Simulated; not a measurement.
# Zr4N4, PBE0: a self-consistent calculation at fixed positions

Program: an electronic-structure code (development build), plane waves with its own PAW datasets. The cell is strained, with displaced atoms. It was generated, and needn't be a real material.

## Input

Lengths are in Å, energies in eV and positions fractional. Keys for the starting density, mixing and convergence are left out.

```yaml
crystal:
  lattice:
    - [-4.649758, 0.000446, 0.015453]
    - [-0.015453, -0.092436, 4.574394]
    - [-2.333052, 4.593401, 2.202487]
  atoms:
    - { symbol: Zr, position: [0.006707, 0.01349, 0.008771] }
    - { symbol: Zr, position: [0.493973, 0.522102, 0.978687] }
    - { symbol: Zr, position: [0.252741, 0.758275, 0.507733] }
    - { symbol: Zr, position: [0.737478, 0.2871, 0.470981] }
    - { symbol: "N", position: [0.247417, 0.200112, 0.513576] }
    - { symbol: "N", position: [0.744661, 0.717125, 0.517825] }
    - { symbol: "N", position: [0.985195, 0.533789, 0.970348] }
    - { symbol: "N", position: [0.488358, 0.972027, 0.017372] }
kpoints:
  mp_grid: { grid: [3, 3, 2], shift: [0, 0, 0] }
magnetization:
  spin_polarized: false
scf:
  occupations: { method: gaussian, width: 0.1471 }
hamiltonian:
  pseudopotentials: { kind: paw }
  xc: pbe0
basis:
  ecutwfc: 420
```

## Result

The hybrid ran on the mesh above. Its free energy and density were then corrected to a 4×4×4 mesh, by adding the change that a PBE run showed between the two meshes.

- Free energy: -18291.6989 eV per cell, -2286.4624 eV per atom (its zero depends on the PAW datasets)
- Valence electrons: 68
- k-points at the start of the run: 10
- Spin: not polarised

Electrons near each atom are the smooth valence density's integral over a sphere (radii in Å: Zr 1.40, N 1.02). The spheres may overlap, only waves up to 11 Å⁻¹ are summed, and the values aren't ionic charges.

| Atom | Electrons |
|---|---|
| Zr 1 | 10.23 |
| Zr 2 | 10.33 |
| Zr 3 | 10.44 |
| Zr 4 | 10.31 |
| N 5 | 5.01 |
| N 6 | 5.04 |
| N 7 | 5.02 |
| N 8 | 4.97 |

Long-wave Fourier components of the smooth valence density, as its integral over the cell times exp(-iG·r), in electrons:

| h k l | d, Å | Re | Im |
|---|---|---|---|
| 0 0 1 | 4.637 | -0.01 | 0.70 |
| 0 1 0 | 4.167 | -0.93 | 2.37 |
| 1 0 1 | 4.157 | 2.52 | -0.62 |
| 1 0 0 | 4.156 | -0.85 | -0.60 |
| 0 1 1 | 4.037 | -1.06 | -0.72 |
| 1 1 1 | 3.271 | -0.20 | 0.24 |
| 1 -1 0 | 3.249 | 0.20 | -3.28 |
| 1 1 0 | 2.709 | 8.35 | -4.59 |
| 1 -1 1 | 2.697 | 8.01 | 5.21 |
| 1 1 2 | 2.638 | 7.47 | -1.55 |
| 1 -1 -1 | 2.626 | 7.66 | 2.23 |
| 0 1 -1 | 2.610 | 2.09 | 2.80 |
| 1 0 2 | 2.575 | -2.73 | -0.87 |
| 1 0 -1 | 2.574 | -0.50 | -0.23 |

This state isn't known to be the ground state.
